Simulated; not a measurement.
# Tb2As4Cu2, r2SCAN: a self-consistent calculation at fixed positions

Program: an electronic-structure code (development build), plane waves with its own PAW datasets. The cell matches entry 8100825 of the Crystallography Open Database, at 1.048 times its volume per atom.

## Input

Lengths are in Å, energies in eV and positions fractional. Keys for the starting density, mixing and convergence are left out.

```yaml
crystal:
  lattice:
    - [3.96285347, 0.0, 0.0]
    - [0.0, 3.96285347, 0.0]
    - [0.0, 0.0, 10.05798827]
  atoms:
    - { symbol: Tb, position: [0.25, 0.25, 0.23803], spin: 6.0 }
    - { symbol: Tb, position: [0.75, 0.75, 0.76197], spin: 6.0 }
    - { symbol: As, position: [0.75, 0.25, 0.0], spin: 0.0 }
    - { symbol: As, position: [0.25, 0.75, 0.0], spin: 0.0 }
    - { symbol: As, position: [0.75, 0.75, 0.34006], spin: 0.0 }
    - { symbol: As, position: [0.25, 0.25, 0.65994], spin: 0.0 }
    - { symbol: Cu, position: [0.75, 0.25, 0.5], spin: 1.0 }
    - { symbol: Cu, position: [0.25, 0.75, 0.5], spin: 1.0 }
kpoints:
  mp_grid: { grid: [5, 5, 2], shift: [0.5, 0.5, 0.0] }
magnetization:
  spin_polarized: true
scf:
  occupations: { method: fermi_dirac }
hamiltonian:
  pseudopotentials: { kind: paw }
  xc: r2scan
basis:
  ecutwfc: 500
```

## Result

- Free energy: -52641.9237 eV per cell, -6580.2405 eV per atom (its zero depends on the PAW datasets)
- Energy extrapolated to zero smearing: -52641.8726 eV per cell
- Valence electrons: 136
- k-points at the start of the run: 26 (the crystal's symmetry wasn't imposed)
- Spin: collinear
- Total spin moment of the cell: about 11.9 μB

Electrons near each atom are the smooth valence density's integral over a sphere (radii in Å: Tb 1.40, As 1.40, Cu 1.40). The spheres may overlap, only waves up to 11 Å⁻¹ are summed, and the values aren't ionic charges. The spin moments are the program's own, from other spheres that don't overlap.

| Atom | Electrons | Spin moment, μB |
|---|---|---|
| Tb 1 | 16.66 | 5.98 |
| Tb 2 | 16.66 | 5.98 |
| As 3 | 13.96 | -0.04 |
| As 4 | 13.96 | -0.04 |
| As 5 | 14.31 | -0.03 |
| As 6 | 14.31 | -0.03 |
| Cu 7 | 18.54 | -0.02 |
| Cu 8 | 18.54 | -0.02 |

Long-wave Fourier components of the smooth valence density, as its integral over the cell times exp(-iG·r), in electrons:

| h k l | d, Å | Re | Im |
|---|---|---|---|
| 0 0 1 | 10.058 | -20.9 | 0.00 |
| 0 0 2 | 5.029 | 18.5 | 0.00 |
| 0 1 1 | 3.687 | -7.04 | 0.00 |
| 0 1 -1 | 3.687 | 7.04 | 0.00 |
| 1 0 1 | 3.687 | -7.04 | 0.00 |
| 1 0 -1 | 3.687 | 7.04 | 0.00 |
| 0 0 3 | 3.353 | 6.73 | 0.00 |
| 0 1 2 | 3.113 | -22.2 | 0.00 |
| 0 1 -2 | 3.113 | 22.2 | 0.00 |
| 1 0 2 | 3.113 | -22.2 | 0.00 |
| 1 0 -2 | 3.113 | 22.2 | 0.00 |
| 1 1 0 | 2.802 | 6.59 | 0.00 |
| 1 -1 0 | 2.802 | -6.59 | 0.00 |
| 1 1 1 | 2.699 | -0.57 | 0.01 |

This state isn't known to be the ground state. An open f shell has many self-consistent states, and a run often ends in a higher one.
